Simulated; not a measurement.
# Au12Zn4, PBE: a self-consistent calculation at fixed positions

Program: an electronic-structure code (development build), plane waves with its own PAW datasets. The cell is disordered. It was generated, and needn't be a real material.

## Input

Lengths are in Å, energies in eV and positions fractional. Keys for the starting density, mixing and convergence are left out.

```yaml
crystal:
  lattice:
    - [7.790407, 0.401405, 0.827999]
    - [0.109337, 6.235049, 0.627396]
    - [-0.452108, 0.436989, 6.063487]
  atoms:
    - { symbol: Au, position: [0.751094, 0.265076, 0.901756] }
    - { symbol: Au, position: [0.069577, 0.076581, 0.001976] }
    - { symbol: Au, position: [0.416473, 0.0909, 0.820087] }
    - { symbol: Au, position: [0.354478, 0.448231, 0.518599] }
    - { symbol: Zn, position: [0.973921, 0.461073, 0.097112] }
    - { symbol: Zn, position: [0.975958, 0.766352, 0.32168] }
    - { symbol: Zn, position: [0.293439, 0.799056, 0.228102] }
    - { symbol: Zn, position: [0.69685, 0.546521, 0.304737] }
    - { symbol: Au, position: [0.303951, 0.696088, 0.832464] }
    - { symbol: Au, position: [0.846705, 0.15046, 0.387554] }
    - { symbol: Au, position: [0.568687, 0.012646, 0.218132] }
    - { symbol: Au, position: [0.008375, 0.406942, 0.616185] }
    - { symbol: Au, position: [0.299769, 0.325103, 0.131684] }
    - { symbol: Au, position: [0.184452, 0.048688, 0.512171] }
    - { symbol: Au, position: [0.63707, 0.813865, 0.638479] }
    - { symbol: Au, position: [0.964795, 0.789079, 0.764385] }
kpoints:
  mp_grid: { grid: [3, 3, 3], shift: [0.0, 0.5, 0.5] }
magnetization:
  spin_polarized: false
scf:
  occupations: { method: fermi_dirac }
  lower_state_search: "off"
hamiltonian:
  pseudopotentials: { kind: paw }
  xc: pbe
basis:
  ecutwfc: 420
```

## Result

- Free energy: -171066.1951 eV per cell, -10691.6372 eV per atom (its zero depends on the PAW datasets)
- Energy extrapolated to zero smearing: -171066.1111 eV per cell
- Valence electrons: 276
- k-points at the start of the run: 14
- Spin: not polarised

Electrons near each atom are the smooth valence density's integral over a sphere (radii in Å: Au 1.40, Zn 1.40). The spheres may overlap, only waves up to 11 Å⁻¹ are summed, and the values aren't ionic charges.

| Atom | Electrons |
|---|---|
| Au 1 | 17.80 |
| Au 2 | 18.01 |
| Au 3 | 17.98 |
| Au 4 | 17.91 |
| Zn 5 | 11.45 |
| Zn 6 | 11.38 |
| Zn 7 | 11.39 |
| Zn 8 | 11.05 |
| Au 9 | 17.95 |
| Au 10 | 17.95 |
| Au 11 | 17.90 |
| Au 12 | 17.96 |
| Au 13 | 17.98 |
| Au 14 | 17.97 |
| Au 15 | 17.79 |
| Au 16 | 17.96 |

Long-wave Fourier components of the smooth valence density, as its integral over the cell times exp(-iG·r), in electrons:

| h k l | d, Å | Re | Im |
|---|---|---|---|
| 1 0 0 | 7.818 | 18.6 | -20.6 |
| 0 1 0 | 6.160 | 21.0 | -13.9 |
| 0 0 1 | 6.006 | -5.30 | 6.61 |
| 1 1 0 | 5.022 | -6.24 | -1.75 |
| 1 0 1 | 4.814 | 4.01 | -4.13 |
| 1 0 -1 | 4.713 | -9.40 | -9.83 |
| 0 1 1 | 4.713 | -6.89 | -13.6 |
| 1 -1 0 | 4.673 | -10.8 | 6.20 |
| 1 1 1 | 4.175 | 7.35 | -1.19 |
| 0 1 -1 | 3.980 | 20.6 | -13.7 |
| 1 -1 -1 | 3.910 | -24.3 | -9.70 |
| 2 0 0 | 3.909 | -2.25 | 20.1 |
| 1 1 -1 | 3.595 | 6.36 | 3.43 |
| 1 -1 1 | 3.500 | -21.0 | -17.8 |

This state isn't known to be the ground state.
